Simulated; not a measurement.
# SrTiO3, HSE06: a self-consistent calculation at fixed positions

Program: an electronic-structure code (development build), plane waves with its own PAW datasets. The cell matches entry 7212245 of the Crystallography Open Database, at 0.984 times its volume per atom.

## Input

Lengths are in Å, energies in eV and positions fractional. Keys for the starting density, mixing and convergence are left out.

```yaml
crystal:
  lattice:
    - [3.88363015, 0.0, 0.0]
    - [0.0, 3.88363015, 0.0]
    - [0.0, 0.0, 3.88363015]
  atoms:
    - { symbol: Sr, position: [0.0, 0.0, 0.0] }
    - { symbol: Ti, position: [0.5, 0.5, 0.5] }
    - { symbol: O, position: [0.0, 0.5, 0.5] }
    - { symbol: O, position: [0.5, 0.0, 0.5] }
    - { symbol: O, position: [0.5, 0.5, 0.0] }
kpoints:
  mp_grid: { grid: [2, 2, 2], shift: [0, 0, 0] }
magnetization:
  spin_polarized: false
scf:
  occupations: { method: fermi_dirac, width: 0.0801 }
hamiltonian:
  pseudopotentials: { kind: paw }
  xc: hse06
basis:
  ecutwfc: 420
```

## Result

The hybrid ran on the mesh above. Its free energy and density were then corrected to a 5×5×5 mesh, by adding the change that a PBE run showed between the two meshes.

- Free energy: -7756.2693 eV per cell, -1551.2539 eV per atom (its zero depends on the PAW datasets)
- Valence electrons: 40
- k-points at the start of the run: 4
- Spin: not polarised

Electrons near each atom are the smooth valence density's integral over a sphere (radii in Å: Sr 1.40, Ti 1.40, O 0.95). The spheres may overlap, only waves up to 11 Å⁻¹ are summed, and the values aren't ionic charges.

| Atom | Electrons |
|---|---|
| Sr 1 | 8.05 |
| Ti 2 | 12.08 |
| O 3 | 5.80 |
| O 4 | 5.80 |
| O 5 | 5.80 |

Long-wave Fourier components of the smooth valence density, as its integral over the cell times exp(-iG·r), in electrons:

| h k l | d, Å | Re | Im |
|---|---|---|---|
| 0 0 1 | 3.884 | -7.57 | 0.00 |
| 0 1 0 | 3.884 | -7.57 | 0.00 |
| 1 0 0 | 3.884 | -7.57 | 0.00 |
| 0 1 1 | 2.746 | 6.43 | 0.00 |
| 0 1 -1 | 2.746 | 6.43 | 0.00 |
| 1 0 1 | 2.746 | 6.43 | 0.00 |
| 1 0 -1 | 2.746 | 6.43 | 0.00 |
| 1 1 0 | 2.746 | 6.43 | 0.00 |
| 1 -1 0 | 2.746 | 6.43 | 0.00 |
| 1 1 1 | 2.242 | 8.18 | 0.00 |
| 1 1 -1 | 2.242 | 8.18 | 0.00 |
| 1 -1 1 | 2.242 | 8.18 | 0.00 |
| 1 -1 -1 | 2.242 | 8.18 | 0.00 |
| 0 0 2 | 1.942 | 15.4 | 0.00 |

This state isn't known to be the ground state.
